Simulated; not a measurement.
# Bi4Cr4O12, PBE +U: a self-consistent calculation at fixed positions

Program: an electronic-structure code (development build), plane waves with its own PAW datasets. The cell is a known structure type with other elements put in, at an estimated volume. It was generated, and needn't be a real material.

## Input

Lengths are in Å, energies in eV and positions fractional. Keys for the starting density, mixing and convergence are left out.

```yaml
crystal:
  lattice:
    - [11.22402817, 0.0, 0.0]
    - [-2.80600654, 4.86016006, 0.0]
    - [-2.80600654, 1.62005302, 4.65768937]
  atoms:
    - { symbol: Bi, position: [0.0, 0.0, 0.0] }
    - { symbol: Bi, position: [0.5, 0.0, 0.0] }
    - { symbol: Bi, position: [0.25, 0.5, 0.5] }
    - { symbol: Bi, position: [0.75, 0.5, 0.5] }
    - { symbol: Cr, position: [0.110765, 0.77847, 0.66459] }
    - { symbol: Cr, position: [0.610765, 0.77847, 0.66459] }
    - { symbol: Cr, position: [0.360765, 0.27847, 0.16459] }
    - { symbol: Cr, position: [0.860765, 0.27847, 0.16459] }
    - { symbol: O, position: [0.200695, 0.06401, 0.85957] }
    - { symbol: O, position: [0.700695, 0.06401, 0.85957] }
    - { symbol: O, position: [0.467995, 0.47781, 0.85957] }
    - { symbol: O, position: [0.967995, 0.47781, 0.85957] }
    - { symbol: O, position: [0.261095, 0.59861, 0.85957] }
    - { symbol: O, position: [0.761095, 0.59861, 0.85957] }
    - { symbol: O, position: [0.217995, 0.09861, 0.35957] }
    - { symbol: O, position: [0.717995, 0.09861, 0.35957] }
    - { symbol: O, position: [0.011095, 0.56401, 0.35957] }
    - { symbol: O, position: [0.511095, 0.56401, 0.35957] }
    - { symbol: O, position: [0.450695, 0.97781, 0.35957] }
    - { symbol: O, position: [0.950695, 0.97781, 0.35957] }
kpoints:
  mp_grid: { grid: [2, 4, 4], shift: [0.0, 0.0, 0.5] }
magnetization:
  spin_polarized: true
scf:
  occupations: { method: fermi_dirac }
hamiltonian:
  pseudopotentials: { kind: paw }
  xc: pbe
  hubbard: { projectors: atomic, sites: [{ species: Cr, l: d, u_eff: 2.36 }] }
basis:
  ecutwfc: 420
```

## Result

- Free energy: -69900.2443 eV per cell, -3495.0122 eV per atom (its zero depends on the PAW datasets)
- Energy extrapolated to zero smearing: -69900.2435 eV per cell
- Valence electrons: 188
- k-points at the start of the run: 16 (the crystal's symmetry wasn't imposed)
- Spin: collinear
- Total spin moment of the cell: about 12.0 μB

Electrons near each atom are the smooth valence density's integral over a sphere (radii in Å: Bi 1.40, Cr 1.40, O 0.95). The spheres may overlap, only waves up to 11 Å⁻¹ are summed, and the values aren't ionic charges. The spin moments are the program's own, from other spheres that don't overlap.

| Atom | Electrons | Spin moment, μB |
|---|---|---|
| Bi 1 | 12.62 | 0.01 |
| Bi 2 | 12.62 | 0.01 |
| Bi 3 | 12.62 | 0.01 |
| Bi 4 | 12.62 | 0.01 |
| Cr 5 | 13.79 | 2.43 |
| Cr 6 | 13.79 | 2.43 |
| Cr 7 | 13.79 | 2.43 |
| Cr 8 | 13.79 | 2.43 |
| O 9 | 5.67 | -0.02 |
| O 10 | 5.67 | -0.02 |
| O 11 | 5.67 | -0.02 |
| O 12 | 5.67 | -0.02 |
| O 13 | 5.67 | -0.02 |
| O 14 | 5.67 | -0.02 |
| O 15 | 5.67 | -0.02 |
| O 16 | 5.67 | -0.02 |
| O 17 | 5.67 | -0.02 |
| O 18 | 5.67 | -0.02 |
| O 19 | 5.67 | -0.02 |
| O 20 | 5.67 | -0.02 |

Long-wave Fourier components of the smooth valence density, as its integral over the cell times exp(-iG·r), in electrons:

| h k l | d, Å | Re | Im |
|---|---|---|---|
| 0 1 1 | 3.990 | -12.9 | -28.4 |
| 2 0 -1 | 3.990 | -12.9 | 28.4 |
| 2 -1 0 | 3.990 | -12.9 | -28.4 |
| 0 1 -1 | 2.837 | 47.4 | -11.3 |
| 2 0 1 | 2.837 | 47.4 | 11.3 |
| 2 -1 -2 | 2.837 | 47.4 | -11.3 |
| 2 1 0 | 2.806 | 45.6 | 0.00 |
| 2 -2 -1 | 2.806 | 45.6 | 0.00 |
| 4 -1 -1 | 2.806 | 45.6 | 0.00 |
| 2 1 -1 | 2.404 | -16.6 | -13.5 |
| 2 1 1 | 2.404 | 16.6 | -13.5 |
| 2 -2 0 | 2.404 | 16.6 | -13.5 |
| 2 -2 -2 | 2.404 | -16.6 | -13.5 |
| 4 -1 0 | 2.404 | -16.6 | 13.5 |

This state isn't known to be the ground state.
